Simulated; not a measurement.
# K4O6Te2, PBEsol: a self-consistent calculation at fixed positions

Program: an electronic-structure code (development build), plane waves with its own PAW datasets. The cell is strained, with displaced atoms. It was generated, and needn't be a real material.

## Input

Lengths are in Å, energies in eV and positions fractional. Keys for the starting density, mixing and convergence are left out.

```yaml
crystal:
  lattice:
    - [3.073095, 5.320643, -0.000892]
    - [-3.067529, 5.31743, -0.000908]
    - [1.9e-05, -0.00117, 6.907405]
  atoms:
    - { symbol: K, position: [0.016726, 0.99468, 0.005677] }
    - { symbol: O, position: [0.271607, 0.126262, 0.260832] }
    - { symbol: O, position: [0.627315, 0.274513, 0.260615] }
    - { symbol: O, position: [0.107632, 0.627385, 0.253413] }
    - { symbol: O, position: [0.732625, 0.890401, 0.738039] }
    - { symbol: O, position: [0.378085, 0.74322, 0.740301] }
    - { symbol: O, position: [0.90489, 0.378162, 0.746066] }
    - { symbol: K, position: [0.321354, 0.353151, 0.633789] }
    - { symbol: K, position: [0.665067, 0.67629, 0.373336] }
    - { symbol: Te, position: [0.326974, 0.350536, 0.140759] }
    - { symbol: Te, position: [0.668033, 0.663637, 0.851811] }
    - { symbol: K, position: [0.990571, 0.026171, 0.516787] }
kpoints:
  mp_grid: { grid: [4, 4, 3], shift: [0.0, 0.5, 0.5] }
magnetization:
  spin_polarized: false
scf:
  occupations: { method: fermi_dirac, width: 0.0251 }
  lower_state_search: "off"
hamiltonian:
  pseudopotentials: { kind: paw }
  xc: pbesol
basis:
  ecutwfc: 420
```

## Result

- Free energy: -23234.1745 eV per cell, -1936.1812 eV per atom (its zero depends on the PAW datasets)
- Energy extrapolated to zero smearing: -23234.1745 eV per cell
- Valence electrons: 104
- k-points at the start of the run: 24
- Spin: not polarised

Electrons near each atom are the smooth valence density's integral over a sphere (radii in Å: K 1.40, O 0.95, Te 1.40). The spheres may overlap, only waves up to 11 Å⁻¹ are summed, and the values aren't ionic charges.

| Atom | Electrons |
|---|---|
| K 1 | 7.89 |
| O 2 | 5.76 |
| O 3 | 5.69 |
| O 4 | 5.81 |
| O 5 | 5.74 |
| O 6 | 5.78 |
| O 7 | 5.78 |
| K 8 | 7.86 |
| K 9 | 7.86 |
| Te 10 | 15.50 |
| Te 11 | 15.51 |
| K 12 | 7.90 |

Long-wave Fourier components of the smooth valence density, as the integral over the cell of the density times exp(-iG·r), in electrons:

| h k l | d, Å | Re | Im |
|---|---|---|---|
| 0 0 1 | 6.907 | 4.79 | 1.15 |
| 1 0 0 | 5.321 | -5.09 | -0.98 |
| 1 1 0 | 5.319 | -6.40 | -0.52 |
| 0 1 0 | 5.316 | -8.27 | 0.14 |
| 1 0 -1 | 4.215 | 14.7 | -2.19 |
| 1 1 -1 | 4.215 | -20.5 | 1.22 |
| 1 0 1 | 4.215 | -19.4 | -1.03 |
| 1 1 1 | 4.214 | 16.2 | 0.18 |
| 0 1 -1 | 4.213 | 13.7 | -0.22 |
| 0 1 1 | 4.212 | -20.9 | 1.62 |
| 0 0 2 | 3.454 | -23.6 | -1.82 |
| 2 1 0 | 3.072 | 29.6 | -0.67 |
| 1 -1 0 | 3.070 | 29.6 | 3.15 |
| 1 2 0 | 3.069 | 29.6 | -3.58 |

This state isn't known to be the ground state.
